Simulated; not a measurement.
# NaBa2ReO5, PBE: a self-consistent calculation at fixed positions

Program: an electronic-structure code (development build), plane waves with its own PAW datasets. The cell is a crystal's, with a point defect. It was generated, and needn't be a real material.

## Input

Lengths are in Å, energies in eV and positions fractional. Keys for the starting density, mixing and convergence are left out.

```yaml
crystal:
  lattice:
    - [0.005198, 4.236037, 4.223313]
    - [4.220193, 0.004174, 4.224337]
    - [4.215841, 4.232709, 0.008526]
  atoms:
    - { symbol: Na, position: [0.48574, 0.513714, 0.503511] }
    - { symbol: Ba, position: [0.232546, 0.287214, 0.269148] }
    - { symbol: Ba, position: [0.70065, 0.781441, 0.739609] }
    - { symbol: Re, position: [0.016735, 0.966592, 0.045514] }
    - { symbol: O, position: [0.810737, 0.213374, 0.211508] }
    - { symbol: O, position: [0.249696, 0.732556, 0.788118] }
    - { symbol: O, position: [0.779216, 0.222818, 0.754093] }
    - { symbol: O, position: [0.212127, 0.231937, 0.794912] }
    - { symbol: O, position: [0.823822, 0.76545, 0.192042] }
kpoints:
  mp_grid: { grid: [4, 4, 4], shift: [0.5, 0.0, 0.0] }
magnetization:
  spin_polarized: false
scf:
  occupations: { method: cold, width: 0.0156 }
  lower_state_search: "off"
hamiltonian:
  pseudopotentials: { kind: paw }
  xc: pbe
basis:
  ecutwfc: 420
```

## Result

- Free energy: -27094.4485 eV per cell, -3010.4943 eV per atom (its zero depends on the PAW datasets)
- Energy extrapolated to zero smearing: -27094.4485 eV per cell
- Valence electrons: 74
- k-points at the start of the run: 32
- Spin: not polarised

Electrons near each atom are the smooth valence density's integral over a sphere (radii in Å: Na 1.40, Ba 1.40, Re 1.40, O 0.95). The spheres may overlap, only waves up to 11 Å⁻¹ are summed, and the values aren't ionic charges.

| Atom | Electrons |
|---|---|
| Na 1 | 8.51 |
| Ba 2 | 7.37 |
| Ba 3 | 7.37 |
| Re 4 | 14.87 |
| O 5 | 5.77 |
| O 6 | 5.63 |
| O 7 | 5.54 |
| O 8 | 5.64 |
| O 9 | 5.86 |

Long-wave Fourier components of the smooth valence density, as its integral over the cell times exp(-iG·r), in electrons:

| h k l | d, Å | Re | Im |
|---|---|---|---|
| 1 1 1 | 4.883 | 8.95 | 3.42 |
| 0 1 0 | 4.876 | 5.89 | -2.20 |
| 1 0 0 | 4.875 | 9.13 | 2.19 |
| 0 0 1 | 4.869 | 8.20 | 2.94 |
| 1 0 1 | 4.232 | 21.9 | -7.30 |
| 1 1 0 | 4.220 | 13.6 | 1.91 |
| 0 1 1 | 4.215 | 13.0 | 0.62 |
| 2 1 1 | 2.991 | 17.1 | -0.21 |
| 1 1 2 | 2.987 | 16.0 | -4.13 |
| 1 -1 0 | 2.986 | 16.3 | 5.06 |
| 1 2 1 | 2.986 | 8.18 | -2.34 |
| 0 1 -1 | 2.986 | 16.3 | 3.05 |
| 1 0 -1 | 2.979 | 10.6 | 5.66 |
| 2 1 2 | 2.552 | -1.14 | -8.46 |

This state isn't known to be the ground state.
